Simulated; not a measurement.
# Zn8Hf4, PBE: a self-consistent calculation at fixed positions

Program: an electronic-structure code (development build), plane waves with its own PAW datasets. The cell is a known structure type with other elements put in, then strained and with its atoms displaced. It was generated, and needn't be a real material.

## Input

Lengths are in Å, energies in eV and positions fractional. Keys for the starting density, mixing and convergence are left out.

```yaml
crystal:
  lattice:
    - [2.617517, 4.546526, -0.018749]
    - [-2.540766, 4.502214, 0.023639]
    - [-0.068722, 0.004577, 8.403656]
  atoms:
    - { symbol: Zn, position: [0.997382, 0.999906, 0.001207] }
    - { symbol: Zn, position: [0.021932, 0.998048, 0.493637] }
    - { symbol: Zn, position: [0.823507, 0.8289, 0.252934] }
    - { symbol: Zn, position: [0.163257, 0.680809, 0.751407] }
    - { symbol: Zn, position: [0.363975, 0.800899, 0.250946] }
    - { symbol: Zn, position: [0.179589, 0.144116, 0.747859] }
    - { symbol: Zn, position: [0.828632, 0.348488, 0.254403] }
    - { symbol: Zn, position: [0.657652, 0.172122, 0.756966] }
    - { symbol: Hf, position: [0.346738, 0.315695, 0.069147] }
    - { symbol: Hf, position: [0.646827, 0.686189, 0.565108] }
    - { symbol: Hf, position: [0.309106, 0.336224, 0.437957] }
    - { symbol: Hf, position: [0.64375, 0.687675, 0.951697] }
kpoints:
  mp_grid: { grid: [4, 4, 2], shift: [0.0, 0.5, 0.5] }
magnetization:
  spin_polarized: false
scf:
  occupations: { method: fermi_dirac }
  lower_state_search: "off"
hamiltonian:
  pseudopotentials: { kind: paw }
  xc: pbe
basis:
  ecutwfc: 420
```

## Result

- Free energy: -89439.8252 eV per cell, -7453.3188 eV per atom (its zero depends on the PAW datasets)
- Energy extrapolated to zero smearing: -89439.6424 eV per cell
- Valence electrons: 200
- k-points at the start of the run: 16
- Spin: not polarised

Electrons near each atom are the smooth valence density's integral over a sphere (radii in Å: Zn 1.40, Hf 1.40). The spheres may overlap, only waves up to 11 Å⁻¹ are summed, and the values aren't ionic charges.

| Atom | Electrons |
|---|---|
| Zn 1 | 11.57 |
| Zn 2 | 11.59 |
| Zn 3 | 11.59 |
| Zn 4 | 11.55 |
| Zn 5 | 11.63 |
| Zn 6 | 11.57 |
| Zn 7 | 11.58 |
| Zn 8 | 11.51 |
| Hf 9 | 23.95 |
| Hf 10 | 23.92 |
| Hf 11 | 23.94 |
| Hf 12 | 23.95 |

Long-wave Fourier components of the smooth valence density, as its integral over the cell times exp(-iG·r), in electrons:

| h k l | d, Å | Re | Im |
|---|---|---|---|
| 0 0 1 | 8.403 | 0.33 | -3.10 |
| 1 1 0 | 4.524 | -15.5 | -4.42 |
| 1 0 0 | 4.514 | -19.3 | -3.88 |
| 0 1 0 | 4.448 | -6.94 | 4.21 |
| 0 0 2 | 4.201 | 20.0 | -2.14 |
| 1 0 -1 | 3.999 | 1.85 | 4.42 |
| 1 1 1 | 3.985 | 10.7 | 5.99 |
| 1 1 -1 | 3.981 | -6.69 | -1.64 |
| 0 1 1 | 3.955 | -7.93 | 5.57 |
| 1 0 1 | 3.954 | -11.4 | 4.18 |
| 0 1 -1 | 3.907 | 12.5 | -6.17 |
| 1 0 -2 | 3.097 | -17.6 | -7.12 |
| 1 1 2 | 3.080 | -19.3 | -1.16 |
| 0 1 2 | 3.077 | -10.4 | 2.01 |

This state isn't known to be the ground state.
